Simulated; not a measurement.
# N4S4C4Eu2, r2SCAN: a self-consistent calculation at fixed positions

Program: an electronic-structure code (development build), plane waves with its own PAW datasets. The cell matches entry 1532302 of the Crystallography Open Database, at 1.000 times its volume per atom.

## Input

Lengths are in Å, energies in eV and positions fractional. Keys for the starting density, mixing and convergence are left out.

```yaml
crystal:
  lattice:
    - [4.897306, 3.304544, 0.0]
    - [4.897306, -3.304544, 0.0]
    - [0.224947, 0.0, -8.155242]
  atoms:
    - { symbol: "N", position: [0.7179, 0.1629, 0.4466] }
    - { symbol: "N", position: [0.8371, 0.2821, 0.0534] }
    - { symbol: "N", position: [0.2821, 0.8371, 0.5534] }
    - { symbol: "N", position: [0.1629, 0.7179, 0.9466] }
    - { symbol: S, position: [0.2408, 0.3502, 0.3258] }
    - { symbol: S, position: [0.6498, 0.7592, 0.1742] }
    - { symbol: S, position: [0.7592, 0.6498, 0.6742] }
    - { symbol: S, position: [0.3502, 0.2408, 0.8258] }
    - { symbol: C, position: [0.5194, 0.2444, 0.398] }
    - { symbol: C, position: [0.7556, 0.4806, 0.102] }
    - { symbol: C, position: [0.4806, 0.7556, 0.602] }
    - { symbol: C, position: [0.2444, 0.5194, 0.898] }
    - { symbol: Eu, position: [0.09767, 0.90233, 0.25] }
    - { symbol: Eu, position: [0.90233, 0.09767, 0.75] }
kpoints:
  mp_grid: { grid: [4, 4, 3], shift: [0.5, 0.5, 0.0] }
magnetization:
  spin_polarized: false
scf:
  occupations: { method: fermi_dirac, width: 0.0853 }
  lower_state_search: standard
hamiltonian:
  pseudopotentials: { kind: paw }
  xc: r2scan
basis:
  ecutwfc: 500
```

## Result

- Free energy: -23721.2914 eV per cell, -1694.3780 eV per atom (its zero depends on the PAW datasets)
- Energy extrapolated to zero smearing: -23721.1653 eV per cell
- Valence electrons: 94
- k-points at the start of the run: 16
- Spin: not polarised

Electrons near each atom are the smooth valence density's integral over a sphere (radii in Å: N 1.02, S 1.32, C 1.06, Eu 1.40). The spheres may overlap, only waves up to 11 Å⁻¹ are summed, and the values aren't ionic charges.

| Atom | Electrons |
|---|---|
| N 1 | 5.38 |
| N 2 | 5.38 |
| N 3 | 5.38 |
| N 4 | 5.38 |
| S 5 | 5.67 |
| S 6 | 5.67 |
| S 7 | 5.67 |
| S 8 | 5.67 |
| C 9 | 4.86 |
| C 10 | 4.86 |
| C 11 | 4.86 |
| C 12 | 4.86 |
| Eu 13 | 14.69 |
| Eu 14 | 14.69 |

Long-wave Fourier components of the smooth valence density, as its integral over the cell times exp(-iG·r), in electrons:

| h k l | d, Å | Re | Im |
|---|---|---|---|
| 0 1 0 | 5.478 | 14.1 | 0.00 |
| 1 0 0 | 5.478 | 14.1 | 0.00 |
| 1 1 0 | 4.895 | 25.4 | 0.00 |
| 0 1 1 | 4.580 | -1.26 | 0.00 |
| 1 0 1 | 4.580 | 1.26 | 0.00 |
| 0 1 -1 | 4.515 | -15.1 | 0.00 |
| 1 0 -1 | 4.515 | 15.1 | 0.00 |
| 0 0 2 | 4.078 | -16.6 | 0.00 |
| 1 -1 0 | 3.304 | 1.32 | 0.00 |
| 0 1 2 | 3.295 | -2.35 | 0.00 |
| 1 0 2 | 3.295 | -2.35 | 0.00 |
| 0 1 -2 | 3.247 | -26.5 | 0.00 |
| 1 0 -2 | 3.247 | -26.5 | 0.00 |
| 1 1 2 | 3.176 | -26.3 | 0.00 |

This state isn't known to be the ground state.
